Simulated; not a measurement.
# CuMn3N, B3LYP5: a self-consistent calculation at fixed positions

Program: an electronic-structure code (development build), plane waves with its own PAW datasets. The cell is a known structure type with other elements put in, at an estimated volume. It was generated, and needn't be a real material.

## Input

Lengths are in Å, energies in eV and positions fractional. Keys for the starting density, mixing and convergence are left out.

```yaml
crystal:
  lattice:
    - [3.842376, 0.0, 0.0]
    - [0.0, 3.842376, 0.0]
    - [0.0, 0.0, 3.842376]
  atoms:
    - { symbol: Cu, position: [0.0, 0.0, 0.0], spin: 1.0 }
    - { symbol: Mn, position: [0.0, 0.5, 0.5], spin: 4.5 }
    - { symbol: Mn, position: [0.5, 0.0, 0.5], spin: 4.5 }
    - { symbol: Mn, position: [0.5, 0.5, 0.0], spin: 4.5 }
    - { symbol: "N", position: [0.5, 0.5, 0.5] }
kpoints:
  mp_grid: { grid: [5, 5, 5], shift: [0, 0, 0] }
magnetization:
  spin_polarized: true
scf:
  occupations: { method: fermi_dirac }
hamiltonian:
  pseudopotentials: { kind: paw }
  xc: b3lyp5
basis:
  ecutwfc: 420
```

## Result

- Free energy: -18719.7586 eV per cell, -3743.9517 eV per atom (its zero depends on the PAW datasets)
- Energy extrapolated to zero smearing: -18719.7491 eV per cell
- Valence electrons: 69
- k-points at the start of the run: 10
- Spin: collinear
- Total spin moment of the cell: about 10.8 μB

Electrons near each atom are the smooth valence density's integral over a sphere (radii in Å: Cu 1.40, Mn 1.40, N 1.02). The spheres may overlap, only waves up to 11 Å⁻¹ are summed, and the values aren't ionic charges. The spin moments are the program's own, from other spheres that don't overlap.

| Atom | Electrons | Spin moment, μB |
|---|---|---|
| Cu 1 | 18.82 | 0.01 |
| Mn 2 | 15.01 | 3.19 |
| Mn 3 | 15.01 | 3.19 |
| Mn 4 | 15.01 | 3.19 |
| N 5 | 5.40 | -0.04 |

Long-wave Fourier components of the smooth valence density, as its integral over the cell times exp(-iG·r), in electrons:

| h k l | d, Å | Re | Im |
|---|---|---|---|
| 0 0 1 | 3.842 | 0.37 | 0.00 |
| 0 1 0 | 3.842 | 0.37 | 0.00 |
| 1 0 0 | 3.842 | 0.37 | 0.00 |
| 0 1 1 | 2.717 | 7.31 | 0.00 |
| 0 1 -1 | 2.717 | 7.31 | 0.00 |
| 1 0 1 | 2.717 | 7.31 | 0.00 |
| 1 0 -1 | 2.717 | 7.31 | 0.00 |
| 1 1 0 | 2.717 | 7.31 | 0.00 |
| 1 -1 0 | 2.717 | 7.31 | 0.00 |
| 1 1 1 | 2.218 | 34.7 | 0.00 |
| 1 1 -1 | 2.218 | 34.7 | 0.00 |
| 1 -1 1 | 2.218 | 34.7 | 0.00 |
| 1 -1 -1 | 2.218 | 34.7 | 0.00 |
| 0 0 2 | 1.921 | 34.7 | 0.00 |

This state isn't known to be the ground state.
